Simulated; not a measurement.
# HfGe6Fe6, r2SCAN: a self-consistent calculation at fixed positions

Program: an electronic-structure code (development build), plane waves with its own PAW datasets. The cell is a slab in vacuum. It was generated, and needn't be a real material.

## Input

Lengths are in Å, energies in eV and positions fractional. Keys for the starting density, mixing and convergence are left out.

```yaml
crystal:
  lattice:
    - [8.167831, 0.0, 0.0]
    - [0.028082, 5.188563, 0.0]
    - [0.0, 0.0, 20.99184613]
  atoms:
    - { symbol: Hf, position: [0.996169, 0.18373, 0.48148709] }
    - { symbol: Ge, position: [0.49417, 0.717584, 0.40491913] }
    - { symbol: Ge, position: [0.504368, 0.716845, 0.54502889] }
    - { symbol: Ge, position: [0.010203, 0.707245, 0.40665656] }
    - { symbol: Ge, position: [0.994293, 0.723621, 0.54724903] }
    - { symbol: Ge, position: [0.336635, 0.183577, 0.47661741] }
    - { symbol: Ge, position: [0.649372, 0.210284, 0.47843631] }
    - { symbol: Fe, position: [0.239494, 0.699581, 0.48373539] }
    - { symbol: Fe, position: [0.252337, 0.420367, 0.58165196] }
    - { symbol: Fe, position: [0.226867, 0.962022, 0.59508087] }
    - { symbol: Fe, position: [0.732093, 0.952427, 0.5833399] }
    - { symbol: Fe, position: [0.74713, 0.464848, 0.58511997] }
    - { symbol: Fe, position: [0.753645, 0.72591, 0.47994152] }
kpoints:
  mp_grid: { grid: [3, 4, 1], shift: [0.5, 0.5, 0.0] }
magnetization:
  spin_polarized: false
scf:
  occupations: { method: fermi_dirac }
  lower_state_search: "off"
hamiltonian:
  pseudopotentials: { kind: paw }
  xc: r2scan
efield:
  axis: 3
  dipole_correction: true
basis:
  ecutwfc: 500
```

## Result

- Free energy: -68448.8123 eV per cell, -5265.2933 eV per atom (its zero depends on the PAW datasets)
- Energy extrapolated to zero smearing: -68448.4444 eV per cell
- Valence electrons: 206
- k-points at the start of the run: 6
- Spin: not polarised

Electrons near each atom are the smooth valence density's integral over a sphere (radii in Å: Hf 1.40, Ge 1.40, Fe 1.40). The spheres may overlap, only waves up to 11 Å⁻¹ are summed, and the values aren't ionic charges.

| Atom | Electrons |
|---|---|
| Hf 1 | 23.71 |
| Ge 2 | 12.53 |
| Ge 3 | 13.05 |
| Ge 4 | 12.76 |
| Ge 5 | 13.19 |
| Ge 6 | 12.88 |
| Ge 7 | 12.88 |
| Fe 8 | 15.77 |
| Fe 9 | 15.40 |
| Fe 10 | 15.32 |
| Fe 11 | 15.54 |
| Fe 12 | 15.42 |
| Fe 13 | 15.77 |

Long-wave Fourier components of the smooth valence density, as its integral over the cell times exp(-iG·r), in electrons:

| h k l | d, Å | Re | Im |
|---|---|---|---|
| 0 0 1 | 20.992 | -188 | 14.7 |
| 0 0 2 | 10.496 | 142 | -24.2 |
| 1 0 0 | 8.168 | 11.1 | -0.42 |
| 1 0 1 | 7.612 | -11.0 | -0.66 |
| 1 0 -1 | 7.612 | -10.8 | 0.36 |
| 0 0 3 | 6.997 | -82.1 | 25.1 |
| 1 0 2 | 6.446 | 11.0 | 2.74 |
| 1 0 -2 | 6.446 | 9.66 | 0.21 |
| 1 0 3 | 5.314 | -11.0 | -5.00 |
| 1 0 -3 | 5.314 | -7.82 | -0.33 |
| 0 0 4 | 5.248 | 26.8 | -16.6 |
| 0 1 0 | 5.189 | 1.19 | 29.3 |
| 0 1 1 | 5.037 | 3.19 | -22.8 |
| 0 1 -1 | 5.037 | -6.35 | -26.2 |

This state isn't known to be the ground state.
